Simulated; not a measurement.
# In2O2Ca2, Hartree-Fock: a self-consistent calculation at fixed positions

Program: an electronic-structure code (development build), plane waves with its own PAW datasets. The cell is a known structure type with other elements put in, at an estimated volume. It was generated, and needn't be a real material.

## Input

Lengths are in Å, energies in eV and positions fractional. Keys for the starting density, mixing and convergence are left out.

```yaml
crystal:
  lattice:
    - [4.285529, 0.0, 0.0]
    - [0.0, 4.285529, 0.0]
    - [0.0, 0.0, 7.32078]
  atoms:
    - { symbol: In, position: [0.25, 0.25, 0.7118] }
    - { symbol: In, position: [0.75, 0.75, 0.2882] }
    - { symbol: O, position: [0.75, 0.25, 0.5] }
    - { symbol: O, position: [0.25, 0.75, 0.5] }
    - { symbol: Ca, position: [0.25, 0.25, 0.1636] }
    - { symbol: Ca, position: [0.75, 0.75, 0.8364] }
kpoints:
  mp_grid: { grid: [3, 3, 2], shift: [0, 0, 0] }
magnetization:
  spin_polarized: false
scf:
  occupations: { method: methfessel_paxton, width: 0.0156 }
hamiltonian:
  pseudopotentials: { kind: paw }
  xc: hf
basis:
  ecutwfc: 420
```

## Result

The hybrid ran on the mesh above. Its free energy and density were then corrected to a 4×4×3 mesh, by adding the change that a PBE run showed between the two meshes.

- Free energy: -15791.2418 eV per cell, -2631.8736 eV per atom (its zero depends on the PAW datasets)
- Valence electrons: 58
- k-points at the start of the run: 6
- Spin: not polarised

Electrons near each atom are the smooth valence density's integral over a sphere (radii in Å: In 1.40, O 0.95, Ca 1.40). The spheres may overlap, only waves up to 11 Å⁻¹ are summed, and the values aren't ionic charges.

| Atom | Electrons |
|---|---|
| In 1 | 11.17 |
| In 2 | 11.17 |
| O 3 | 5.57 |
| O 4 | 5.57 |
| Ca 5 | 8.27 |
| Ca 6 | 8.27 |

Long-wave Fourier components of the smooth valence density, as its integral over the cell times exp(-iG·r), in electrons:

| h k l | d, Å | Re | Im |
|---|---|---|---|
| 0 0 1 | 7.321 | -8.25 | 0.00 |
| 0 1 1 | 3.698 | 6.20 | 0.00 |
| 0 1 -1 | 3.698 | -6.20 | 0.00 |
| 1 0 1 | 3.698 | 6.20 | 0.00 |
| 1 0 -1 | 3.698 | -6.20 | 0.00 |
| 0 0 2 | 3.660 | -10.9 | 0.00 |
| 1 1 0 | 3.030 | -16.9 | 0.00 |
| 1 -1 0 | 3.030 | 16.9 | 0.00 |
| 1 1 1 | 2.800 | -11.0 | 0.00 |
| 1 1 -1 | 2.800 | -11.0 | 0.00 |
| 1 -1 1 | 2.800 | 11.0 | 0.00 |
| 1 -1 -1 | 2.800 | 11.0 | 0.00 |
| 0 1 2 | 2.783 | -15.3 | 0.00 |
| 0 1 -2 | 2.783 | 15.3 | 0.00 |

This state isn't known to be the ground state.
